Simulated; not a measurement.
# Hg4O4, a composed functional: a self-consistent calculation at fixed positions

Program: an electronic-structure code (development build), plane waves with its own PAW datasets. The cell is a slab in vacuum. It was generated, and needn't be a real material.

## Input

Lengths are in Å, energies in eV and positions fractional. Keys for the starting density, mixing and convergence are left out.

```yaml
crystal:
  lattice:
    - [6.712344, 0.0, 0.0]
    - [-0.053963, 5.699138, 0.0]
    - [0.0, 0.0, 19.90595505]
  atoms:
    - { symbol: Hg, position: [0.116718, 0.234241, 0.52192339] }
    - { symbol: Hg, position: [0.390748, 0.763256, 0.4270079] }
    - { symbol: Hg, position: [0.628784, 0.267851, 0.52241971] }
    - { symbol: Hg, position: [0.890625, 0.752589, 0.43196659] }
    - { symbol: O, position: [0.324652, 0.273328, 0.5729921] }
    - { symbol: O, position: [0.150649, 0.739493, 0.49622218] }
    - { symbol: O, position: [0.881752, 0.26842, 0.46185996] }
    - { symbol: O, position: [0.644839, 0.746015, 0.54859456] }
kpoints:
  mp_grid: { grid: [3, 3, 1], shift: [0.0, 0.0, 0.0] }
magnetization:
  spin_polarized: false
scf:
  occupations: { method: fermi_dirac }
  lower_state_search: "off"
hamiltonian:
  pseudopotentials: { kind: paw }
  xc: { exchange: rpbe, correlation: pbe }
efield:
  axis: 3
  dipole_correction: true
  amplitude: 0.247
basis:
  ecutwfc: 420
```

## Result

- Free energy: -57575.7464 eV per cell, -7196.9683 eV per atom (its zero depends on the PAW datasets)
- Energy extrapolated to zero smearing: -57575.5627 eV per cell
- Valence electrons: 104
- k-points at the start of the run: 5
- Spin: not polarised

Electrons near each atom are the smooth valence density's integral over a sphere (radii in Å: Hg 1.40, O 0.95). The spheres may overlap, only waves up to 11 Å⁻¹ are summed, and the values aren't ionic charges.

| Atom | Electrons |
|---|---|
| Hg 1 | 19.23 |
| Hg 2 | 18.46 |
| Hg 3 | 18.44 |
| Hg 4 | 18.40 |
| O 5 | 5.68 |
| O 6 | 5.44 |
| O 7 | 5.56 |
| O 8 | 5.22 |

Long-wave Fourier components of the smooth valence density, as its integral over the cell times exp(-iG·r), in electrons:

| h k l | d, Å | Re | Im |
|---|---|---|---|
| 0 0 1 | 19.906 | -97.6 | -8.51 |
| 0 0 2 | 9.953 | 80.0 | 13.9 |
| 1 0 0 | 6.712 | 2.33 | -0.36 |
| 0 0 3 | 6.635 | -55.6 | -14.3 |
| 1 0 1 | 6.360 | -1.49 | -2.81 |
| 1 0 -1 | 6.360 | -4.16 | 2.84 |
| 0 1 0 | 5.699 | -0.47 | 0.52 |
| 1 0 2 | 5.565 | 1.73 | 6.21 |
| 1 0 -2 | 5.565 | 6.49 | -4.54 |
| 0 1 1 | 5.479 | 19.3 | 0.98 |
| 0 1 -1 | 5.479 | -18.2 | 3.03 |
| 0 0 4 | 4.976 | 30.3 | 9.62 |
| 0 1 2 | 4.946 | -33.9 | -6.95 |
| 0 1 -2 | 4.946 | 32.5 | -10.5 |

This state isn't known to be the ground state.
